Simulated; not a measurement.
# Bi2O2I2, r2SCAN: a self-consistent calculation at fixed positions

Program: an electronic-structure code (development build), plane waves with its own PAW datasets. The cell is a slab in vacuum. It was generated, and needn't be a real material.

## Input

Lengths are in Å, energies in eV and positions fractional. Keys for the starting density, mixing and convergence are left out.

```yaml
crystal:
  lattice:
    - [4.119387, 0.0, 0.0]
    - [-0.076667, -9.322275, 0.0]
    - [0.0, 0.0, 19.13702656]
  atoms:
    - { symbol: Bi, position: [0.241426, 0.132688, 0.55135184] }
    - { symbol: Bi, position: [0.747431, 0.874666, 0.44566826] }
    - { symbol: O, position: [0.229172, 0.999714, 0.44742656] }
    - { symbol: O, position: [0.763516, 0.001011, 0.55191819] }
    - { symbol: I, position: [0.237331, 0.675626, 0.55583487] }
    - { symbol: I, position: [0.802367, 0.334347, 0.44416514] }
kpoints:
  mp_grid: { grid: [5, 2, 1], shift: [0.5, 0.0, 0.0] }
magnetization:
  spin_polarized: false
scf:
  occupations: { method: fermi_dirac }
  lower_state_search: "off"
hamiltonian:
  pseudopotentials: { kind: paw }
  xc: r2scan
efield:
  axis: 3
  dipole_correction: true
basis:
  ecutwfc: 500
```

## Result

- Free energy: -41013.3160 eV per cell, -6835.5527 eV per atom (its zero depends on the PAW datasets)
- Energy extrapolated to zero smearing: -41013.3155 eV per cell
- Valence electrons: 76
- k-points at the start of the run: 6
- Spin: not polarised

Electrons near each atom are the smooth valence density's integral over a sphere (radii in Å: Bi 1.40, O 0.95, I 1.40). The spheres may overlap, only waves up to 11 Å⁻¹ are summed, and the values aren't ionic charges.

| Atom | Electrons |
|---|---|
| Bi 1 | 12.47 |
| Bi 2 | 12.48 |
| O 3 | 5.55 |
| O 4 | 5.54 |
| I 5 | 15.02 |
| I 6 | 15.02 |

Long-wave Fourier components of the smooth valence density, as its integral over the cell times exp(-iG·r), in electrons:

| h k l | d, Å | Re | Im |
|---|---|---|---|
| 0 0 1 | 19.137 | -70.6 | -0.28 |
| 0 0 2 | 9.569 | 55.7 | 0.44 |
| 0 1 0 | 9.322 | 15.2 | 0.03 |
| 0 1 1 | 8.381 | -17.8 | 0.00 |
| 0 1 -1 | 8.381 | -10.8 | 0.06 |
| 0 1 2 | 6.677 | 17.9 | -0.18 |
| 0 1 -2 | 6.677 | 5.59 | -0.20 |
| 0 0 3 | 6.379 | -34.9 | -0.42 |
| 0 1 3 | 5.264 | -15.6 | 0.46 |
| 0 1 -3 | 5.264 | -0.49 | 0.33 |
| 0 0 4 | 4.784 | 12.8 | 0.22 |
| 0 2 0 | 4.661 | -4.81 | 0.92 |
| 0 2 1 | 4.529 | 18.8 | -1.58 |
| 0 2 -1 | 4.529 | -10.2 | 0.02 |

This state isn't known to be the ground state.
